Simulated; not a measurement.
# Ce6Br4Al4, a composed functional: a self-consistent calculation at fixed positions

Program: an electronic-structure code (development build), plane waves with its own PAW datasets. The cell is a known structure type with other elements put in, then strained and with its atoms displaced. It was generated, and needn't be a real material.

## Input

Lengths are in Å, energies in eV and positions fractional. Keys for the starting density, mixing and convergence are left out.

```yaml
crystal:
  lattice:
    - [0.001248, 4.010669, -0.03838]
    - [9.129544, -2.002479, 0.125741]
    - [-3.313166, 2.097921, -9.96252]
  atoms:
    - { symbol: Ce, position: [0.444249, 0.61082, 0.662814] }
    - { symbol: Ce, position: [0.53991, 0.353966, 0.302312] }
    - { symbol: Ce, position: [0.248962, 0.699, 0.185297] }
    - { symbol: Ce, position: [0.694517, 0.287522, 0.795175] }
    - { symbol: Ce, position: [0.148289, 0.953799, 0.617359] }
    - { symbol: Ce, position: [0.835331, 0.046009, 0.387803] }
    - { symbol: Br, position: [0.888493, 0.687728, 0.973013] }
    - { symbol: Br, position: [0.178801, 0.32294, 0.046151] }
    - { symbol: Br, position: [0.616004, 0.986364, 0.855842] }
    - { symbol: Br, position: [0.360798, 0.996951, 0.181083] }
    - { symbol: Al, position: [0.648161, 0.742002, 0.412356] }
    - { symbol: Al, position: [0.34208, 0.263119, 0.582233] }
    - { symbol: Al, position: [0.028054, 0.59845, 0.46016] }
    - { symbol: Al, position: [0.977165, 0.377139, 0.516977] }
kpoints:
  mp_grid: { grid: [5, 2, 2], shift: [0.5, 0.0, 0.0] }
magnetization:
  spin_polarized: false
scf:
  occupations: { method: fermi_dirac }
  lower_state_search: "off"
hamiltonian:
  pseudopotentials: { kind: paw }
  xc: { exchange: { pbe: 0.74, rpbe: 0.26 }, correlation: lda }
total_charge: 1
basis:
  ecutwfc: 420
```

## Result

- Free energy: -53387.3138 eV per cell, -3813.3796 eV per atom (its zero depends on the PAW datasets)
- Energy extrapolated to zero smearing: -53386.5793 eV per cell
- Valence electrons: 111
- k-points at the start of the run: 12
- Spin: not polarised

Electrons near each atom are the smooth valence density's integral over a sphere (radii in Å: Ce 1.40, Br 1.40, Al 1.40). The spheres may overlap, only waves up to 11 Å⁻¹ are summed, and the values aren't ionic charges.

| Atom | Electrons |
|---|---|
| Ce 1 | 9.45 |
| Ce 2 | 9.40 |
| Ce 3 | 9.38 |
| Ce 4 | 9.36 |
| Ce 5 | 9.42 |
| Ce 6 | 9.52 |
| Br 7 | 6.15 |
| Br 8 | 6.14 |
| Br 9 | 6.14 |
| Br 10 | 6.29 |
| Al 11 | 2.38 |
| Al 12 | 2.51 |
| Al 13 | 2.56 |
| Al 14 | 2.68 |

Long-wave Fourier components of the smooth valence density, as its integral over the cell times exp(-iG·r), in electrons:

| h k l | d, Å | Re | Im |
|---|---|---|---|
| 0 0 1 | 9.903 | -8.81 | -2.30 |
| 0 1 0 | 8.628 | 3.13 | -1.30 |
| 0 1 -1 | 7.913 | -6.64 | 1.40 |
| 0 1 1 | 5.653 | -3.21 | 1.25 |
| 0 1 -2 | 5.070 | -13.5 | -0.65 |
| 0 0 2 | 4.951 | -10.6 | -3.34 |
| 0 2 -1 | 4.536 | -13.8 | -0.45 |
| 0 2 0 | 4.314 | -0.06 | 0.42 |
| 0 2 -2 | 3.957 | 5.36 | -2.19 |
| 1 -1 1 | 3.896 | -8.51 | -0.89 |
| 1 0 0 | 3.879 | -7.06 | -2.21 |
| 1 0 1 | 3.798 | -6.80 | -2.20 |
| 0 1 2 | 3.792 | 13.3 | 6.98 |
| 1 -1 0 | 3.761 | -3.41 | -2.10 |

This state isn't known to be the ground state.
